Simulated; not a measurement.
# O3PbTi, r2SCAN: a self-consistent calculation at fixed positions

Program: an electronic-structure code (development build), plane waves with its own PAW datasets. The cell is strained, with displaced atoms. It was generated, and needn't be a real material.

## Input

Lengths are in Å, energies in eV and positions fractional. Keys for the starting density, mixing and convergence are left out.

```yaml
crystal:
  lattice:
    - [3.84284203, -0.01785596, 0.0248234]
    - [-0.01785596, 4.14223835, 0.09725048]
    - [0.0262916, 0.10300246, 4.20683375]
  atoms:
    - { symbol: O, position: [0.49728105, 0.98067387, 0.61776651] }
    - { symbol: O, position: [0.00496071, 0.48724652, 0.59426597] }
    - { symbol: O, position: [0.49708376, 0.4915497, 0.12462577] }
    - { symbol: Pb, position: [0.00903324, 0.99937, 0.96879999] }
    - { symbol: Ti, position: [0.49165681, 0.51771421, 0.51119121] }
kpoints:
  mp_grid: { grid: [5, 4, 4], shift: [0.0, 0.0, 0.0] }
magnetization:
  spin_polarized: true
scf:
  occupations: { method: fermi_dirac }
hamiltonian:
  pseudopotentials: { kind: paw }
  xc: r2scan
basis:
  ecutwfc: 500
```

## Result

- Free energy: -16135.4709 eV per cell, -3227.0942 eV per atom (its zero depends on the PAW datasets)
- Energy extrapolated to zero smearing: -16135.4709 eV per cell
- Valence electrons: 44
- k-points at the start of the run: 42
- Spin: collinear, with every site's spin moment under 0.01 μB

Electrons near each atom are the smooth valence density's integral over a sphere (radii in Å: O 0.95, Pb 1.40, Ti 1.40). The spheres may overlap, only waves up to 11 Å⁻¹ are summed, and the values aren't ionic charges.

| Atom | Electrons |
|---|---|
| O 1 | 5.69 |
| O 2 | 5.75 |
| O 3 | 5.81 |
| Pb 4 | 11.82 |
| Ti 5 | 12.33 |

Long-wave Fourier components of the smooth valence density, as the integral over the cell of the density times exp(-iG·r), in electrons:

| h k l | d, Å | Re | Im |
|---|---|---|---|
| 0 0 1 | 4.203 | -3.83 | 5.22 |
| 0 1 0 | 4.138 | -4.31 | 0.97 |
| 1 0 0 | 3.842 | -4.33 | -1.30 |
| 0 1 1 | 3.022 | 11.3 | 3.63 |
| 0 1 -1 | 2.881 | 11.7 | -5.48 |
| 1 0 1 | 2.854 | 10.5 | 3.55 |
| 1 -1 0 | 2.829 | 9.41 | 1.51 |
| 1 0 -1 | 2.818 | 10.0 | -3.31 |
| 1 1 0 | 2.803 | 9.39 | -1.27 |
| 1 1 1 | 2.378 | 8.99 | -5.03 |
| 1 -1 -1 | 2.373 | 8.90 | 3.79 |
| 1 -1 1 | 2.322 | 7.45 | -7.66 |
| 1 1 -1 | 2.288 | 7.11 | 6.35 |
| 0 0 2 | 2.102 | 10.8 | -8.48 |

This state isn't known to be the ground state.
